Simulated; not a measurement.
# IYbBi2O4, PBE: a self-consistent calculation at fixed positions

Program: an electronic-structure code (development build), plane waves with its own PAW datasets. The cell is disordered. It was generated, and needn't be a real material.

## Input

Lengths are in Å, energies in eV and positions fractional. Keys for the starting density, mixing and convergence are left out.

```yaml
crystal:
  lattice:
    - [5.196384, -0.707955, -0.200288]
    - [-0.072157, 5.023246, 0.635061]
    - [-0.367473, -0.017407, 5.560399]
  atoms:
    - { symbol: I, position: [0.428049, 0.041132, 0.574186] }
    - { symbol: Yb, position: [0.778941, 0.420568, 0.212704] }
    - { symbol: Bi, position: [0.963966, 0.941941, 0.84412] }
    - { symbol: Bi, position: [0.206819, 0.496983, 0.675861] }
    - { symbol: O, position: [0.385881, 0.957754, 0.155793] }
    - { symbol: O, position: [0.223263, 0.276452, 0.093606] }
    - { symbol: O, position: [0.757716, 0.350474, 0.741882] }
    - { symbol: O, position: [0.655464, 0.671172, 0.576689] }
kpoints:
  mp_grid: { grid: [4, 4, 3], shift: [0.0, 0.0, 0.0] }
magnetization:
  spin_polarized: false
scf:
  occupations: { method: fermi_dirac }
  lower_state_search: "off"
hamiltonian:
  pseudopotentials: { kind: paw }
  xc: pbe
basis:
  ecutwfc: 420
```

## Result

- Free energy: -48360.5756 eV per cell, -6045.0719 eV per atom (its zero depends on the PAW datasets)
- Energy extrapolated to zero smearing: -48360.4690 eV per cell
- Valence electrons: 95
- k-points at the start of the run: 26
- Spin: not polarised

Electrons near each atom are the smooth valence density's integral over a sphere (radii in Å: I 1.40, Yb 1.40, Bi 1.40, O 0.95). The spheres may overlap, only waves up to 11 Å⁻¹ are summed, and the values aren't ionic charges.

| Atom | Electrons |
|---|---|
| I 1 | 15.17 |
| Yb 2 | 21.88 |
| Bi 3 | 12.81 |
| Bi 4 | 12.87 |
| O 5 | 5.38 |
| O 6 | 5.44 |
| O 7 | 5.54 |
| O 8 | 5.51 |

Long-wave Fourier components of the smooth valence density, as its integral over the cell times exp(-iG·r), in electrons:

| h k l | d, Å | Re | Im |
|---|---|---|---|
| 0 0 1 | 5.510 | -3.96 | 7.14 |
| 1 0 0 | 5.168 | -0.29 | 6.41 |
| 0 1 0 | 4.974 | -6.79 | -12.8 |
| 1 0 -1 | 3.942 | 1.34 | 0.71 |
| 0 1 1 | 3.911 | -10.0 | 8.09 |
| 1 -1 0 | 3.869 | -12.6 | -16.9 |
| 1 0 1 | 3.618 | 28.8 | 7.81 |
| 0 1 -1 | 3.507 | 8.71 | -16.1 |
| 1 -1 -1 | 3.414 | 23.2 | -12.9 |
| 1 1 0 | 3.354 | -6.49 | -16.5 |
| 1 -1 1 | 2.965 | -6.82 | 9.37 |
| 1 1 1 | 2.888 | -11.6 | -0.28 |
| 1 1 -1 | 2.842 | 32.7 | -2.03 |
| 0 0 2 | 2.755 | -17.0 | -25.1 |

This state isn't known to be the ground state.
